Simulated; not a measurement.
# Au2Sb2S2, r2SCAN: a self-consistent calculation at fixed positions

Program: an electronic-structure code (development build), plane waves with its own PAW datasets. The cell is a known structure type with other elements put in, at an estimated volume. It was generated, and needn't be a real material.

## Input

Lengths are in Å, energies in eV and positions fractional. Keys for the starting density, mixing and convergence are left out.

```yaml
crystal:
  lattice:
    - [5.038187, 0.0, 0.0]
    - [0.0, 6.050374, 0.0]
    - [0.0, 0.0, 3.730306]
  atoms:
    - { symbol: Au, position: [0.2806, 0.0, 0.0] }
    - { symbol: Au, position: [0.7194, 0.5, 0.5] }
    - { symbol: Sb, position: [0.0412, 0.374, 0.0] }
    - { symbol: Sb, position: [0.9588, 0.874, 0.5] }
    - { symbol: S, position: [0.454, 0.6337, 0.0] }
    - { symbol: S, position: [0.546, 0.1337, 0.5] }
kpoints:
  mp_grid: { grid: [4, 3, 5], shift: [0.0, 0.0, 0.5] }
magnetization:
  spin_polarized: false
scf:
  occupations: { method: gaussian, width: 0.0717 }
  lower_state_search: "off"
hamiltonian:
  pseudopotentials: { kind: paw }
  xc: r2scan
basis:
  ecutwfc: 500
```

## Result

- Free energy: -41134.8931 eV per cell, -6855.8155 eV per atom (its zero depends on the PAW datasets)
- Energy extrapolated to zero smearing: -41134.8903 eV per cell
- Valence electrons: 80
- k-points at the start of the run: 18
- Spin: not polarised

Electrons near each atom are the smooth valence density's integral over a sphere (radii in Å: Au 1.40, Sb 1.40, S 1.32). The spheres may overlap, only waves up to 11 Å⁻¹ are summed, and the values aren't ionic charges.

| Atom | Electrons |
|---|---|
| Au 1 | 18.34 |
| Au 2 | 18.34 |
| Sb 3 | 13.28 |
| Sb 4 | 13.28 |
| S 5 | 5.56 |
| S 6 | 5.56 |

Long-wave Fourier components of the smooth valence density, as its integral over the cell times exp(-iG·r), in electrons:

| h k l | d, Å | Re | Im |
|---|---|---|---|
| 1 0 0 | 5.038 | 8.72 | 0.00 |
| 1 1 0 | 3.872 | -2.32 | -22.4 |
| 1 -1 0 | 3.872 | 2.32 | -22.4 |
| 0 1 1 | 3.175 | 7.76 | -8.91 |
| 0 1 -1 | 3.175 | 7.76 | -8.91 |
| 0 2 0 | 3.025 | 22.8 | 12.5 |
| 1 0 1 | 2.998 | 0.00 | -29.0 |
| 1 0 -1 | 2.998 | 0.00 | -29.0 |
| 1 1 1 | 2.686 | -12.1 | -14.0 |
| 1 1 -1 | 2.686 | -12.1 | -14.0 |
| 1 -1 1 | 2.686 | -12.1 | 14.0 |
| 1 -1 -1 | 2.686 | -12.1 | 14.0 |
| 1 2 0 | 2.594 | -3.56 | 18.8 |
| 1 -2 0 | 2.594 | -3.56 | -18.8 |

This state isn't known to be the ground state.
